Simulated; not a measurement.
# Sr4Hg4P6, r2SCAN: a self-consistent calculation at fixed positions

Program: an electronic-structure code (development build), plane waves with its own PAW datasets. The cell is a known structure type with other elements put in, then strained and with its atoms displaced. It was generated, and needn't be a real material.

## Input

Lengths are in Å, energies in eV and positions fractional. Keys for the starting density, mixing and convergence are left out.

```yaml
crystal:
  lattice:
    - [-0.059079, 4.383601, 0.041275]
    - [8.317867, -2.303812, 0.058764]
    - [-1.180555, 2.113029, -9.870439]
  atoms:
    - { symbol: Sr, position: [0.245308, 0.860401, 0.351311] }
    - { symbol: Sr, position: [0.737044, 0.132622, 0.676309] }
    - { symbol: Sr, position: [0.417763, 0.737487, 0.939524] }
    - { symbol: Sr, position: [0.647669, 0.278427, 0.037029] }
    - { symbol: Hg, position: [0.010748, 0.764828, 0.670973] }
    - { symbol: Hg, position: [0.955791, 0.239643, 0.314511] }
    - { symbol: Hg, position: [0.41033, 0.482092, 0.635671] }
    - { symbol: Hg, position: [0.612241, 0.519762, 0.344425] }
    - { symbol: P, position: [0.020258, 0.03115, 0.8788] }
    - { symbol: P, position: [0.922442, 0.963926, 0.111912] }
    - { symbol: P, position: [0.1595, 0.5161, 0.187412] }
    - { symbol: P, position: [0.801714, 0.4961, 0.818403] }
    - { symbol: P, position: [0.406859, 0.234288, 0.451436] }
    - { symbol: P, position: [0.556331, 0.760885, 0.537638] }
kpoints:
  mp_grid: { grid: [4, 3, 2], shift: [0.0, 0.5, 0.5] }
magnetization:
  spin_polarized: false
scf:
  occupations: { method: fermi_dirac }
  lower_state_search: "off"
hamiltonian:
  pseudopotentials: { kind: paw }
  xc: r2scan
basis:
  ecutwfc: 500
```

## Result

- Free energy: -74095.2365 eV per cell, -5292.5169 eV per atom (its zero depends on the PAW datasets)
- Energy extrapolated to zero smearing: -74095.2141 eV per cell
- Valence electrons: 150
- k-points at the start of the run: 12
- Spin: not polarised

Electrons near each atom are the smooth valence density's integral over a sphere (radii in Å: Sr 1.40, Hg 1.40, P 1.39). The spheres may overlap, only waves up to 11 Å⁻¹ are summed, and the values aren't ionic charges.

| Atom | Electrons |
|---|---|
| Sr 1 | 8.02 |
| Sr 2 | 8.00 |
| Sr 3 | 8.02 |
| Sr 4 | 8.01 |
| Hg 5 | 18.69 |
| Hg 6 | 18.66 |
| Hg 7 | 18.65 |
| Hg 8 | 18.67 |
| P 9 | 4.39 |
| P 10 | 4.30 |
| P 11 | 4.42 |
| P 12 | 4.39 |
| P 13 | 4.55 |
| P 14 | 4.63 |

Long-wave Fourier components of the smooth valence density, as its integral over the cell times exp(-iG·r), in electrons:

| h k l | d, Å | Re | Im |
|---|---|---|---|
| 0 0 1 | 9.878 | -30.1 | -0.29 |
| 0 1 0 | 8.221 | -24.4 | 1.02 |
| 0 1 -1 | 6.749 | 38.8 | -5.17 |
| 0 1 1 | 5.962 | -8.61 | 0.24 |
| 0 0 2 | 4.939 | -21.8 | 0.54 |
| 0 1 -2 | 4.490 | -3.15 | 1.26 |
| 1 -1 1 | 4.181 | -6.74 | 6.76 |
| 1 -1 0 | 4.157 | 12.4 | -0.57 |
| 1 0 0 | 4.155 | -1.24 | 7.57 |
| 0 2 0 | 4.111 | -8.64 | 1.15 |
| 1 0 1 | 4.070 | 9.90 | 1.07 |
| 0 1 2 | 4.017 | 15.9 | 3.33 |
| 0 2 -1 | 3.976 | -5.09 | 0.25 |
| 0 2 1 | 3.637 | -2.47 | -0.69 |

This state isn't known to be the ground state.
